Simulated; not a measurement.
# NaF2HYbCoGa5, a composed functional +U: a self-consistent calculation at fixed positions

Program: an electronic-structure code (development build), plane waves with its own PAW datasets. The cell is a stack of two films. It was generated, and needn't be a real material.

## Input

Lengths are in Å, energies in eV and positions fractional. Keys for the starting density, mixing and convergence are left out.

```yaml
crystal:
  lattice:
    - [3.830451, 0.093457, -0.044756]
    - [-1.039478, -7.022554, -0.114302]
    - [-0.076817, 0.120348, 6.791824]
  atoms:
    - { symbol: Na, position: [0.146631, 0.991771, 0.094301] }
    - { symbol: F, position: [0.78328, 0.208433, 0.070324] }
    - { symbol: F, position: [0.524117, 0.770137, 0.107492] }
    - { symbol: H, position: [0.479875, 0.642769, 0.242986] }
    - { symbol: Yb, position: [0.28505, 0.177287, 0.457223], spin: 1.0 }
    - { symbol: Co, position: [0.296385, 0.703577, 0.455826], spin: -3.0 }
    - { symbol: Ga, position: [0.781722, 0.189991, 0.820204] }
    - { symbol: Ga, position: [0.798666, 0.485201, 0.483803] }
    - { symbol: Ga, position: [0.304175, 0.488342, 0.797745] }
    - { symbol: Ga, position: [0.783835, 0.883572, 0.483993] }
    - { symbol: Ga, position: [0.309043, 0.869401, 0.819044] }
kpoints:
  mp_grid: { grid: [5, 3, 3], shift: [0.5, 0.0, 0.0] }
magnetization:
  spin_polarized: true
scf:
  occupations: { method: cold, width: 0.0151 }
hamiltonian:
  pseudopotentials: { kind: paw }
  xc: { exchange: { slater: 0.16, rpbe: 0.84 }, correlation: pbesol }
  hubbard:
    projectors: all-electron-ortho-atomic
    sites:
      - { species: Co, l: d, u: 2.34, j: 0.49 }
      - { species: Yb, l: f, u: 4.74, j: 0.43 }
total_charge: 1
basis:
  ecutwfc: 420
```

## Result

- Free energy: -40888.7210 eV per cell, -3717.1565 eV per atom (its zero depends on the PAW datasets)
- Energy extrapolated to zero smearing: -40888.7210 eV per cell
- Valence electrons: 129
- k-points at the start of the run: 23
- Spin: collinear
- Total spin moment of the cell: about -1.1 μB

Electrons near each atom are the smooth valence density's integral over a sphere (radii in Å: Na 1.40, F 0.96, H 0.66, Yb 1.40, Co 1.39, Ga 1.40). The spheres may overlap, only waves up to 11 Å⁻¹ are summed, and the values aren't ionic charges. The spin moments are the program's own, from other spheres that don't overlap.

| Atom | Electrons | Spin moment, μB |
|---|---|---|
| Na 1 | 8.60 | 0.00 |
| F 2 | 6.78 | 0.00 |
| F 3 | 6.66 | -0.01 |
| H 4 | 0.61 | 0.00 |
| Yb 5 | 22.23 | 0.00 |
| Co 6 | 16.96 | -0.94 |
| Ga 7 | 12.70 | 0.00 |
| Ga 8 | 12.05 | 0.01 |
| Ga 9 | 11.77 | 0.00 |
| Ga 10 | 12.39 | 0.01 |
| Ga 11 | 11.94 | 0.00 |

Long-wave Fourier components of the smooth valence density, as its integral over the cell times exp(-iG·r), in electrons:

| h k l | d, Å | Re | Im |
|---|---|---|---|
| 0 1 0 | 6.992 | 13.0 | 0.58 |
| 0 0 1 | 6.787 | -28.5 | 7.87 |
| 0 1 -1 | 4.961 | 3.70 | 1.78 |
| 0 1 1 | 4.784 | 13.1 | -9.89 |
| 1 0 0 | 3.774 | -8.85 | -19.9 |
| 1 -1 0 | 3.588 | -7.46 | 6.93 |
| 0 2 0 | 3.496 | -13.4 | -6.85 |
| 0 0 2 | 3.394 | 32.1 | 23.6 |
| 1 0 -1 | 3.339 | -0.95 | 10.6 |
| 1 0 1 | 3.260 | 3.02 | 7.30 |
| 1 -1 -1 | 3.183 | -4.64 | 24.4 |
| 1 -1 1 | 3.161 | -22.1 | -1.00 |
| 0 2 -1 | 3.155 | 15.6 | 1.14 |
| 1 1 0 | 3.107 | 14.3 | -13.3 |

This state isn't known to be the ground state.
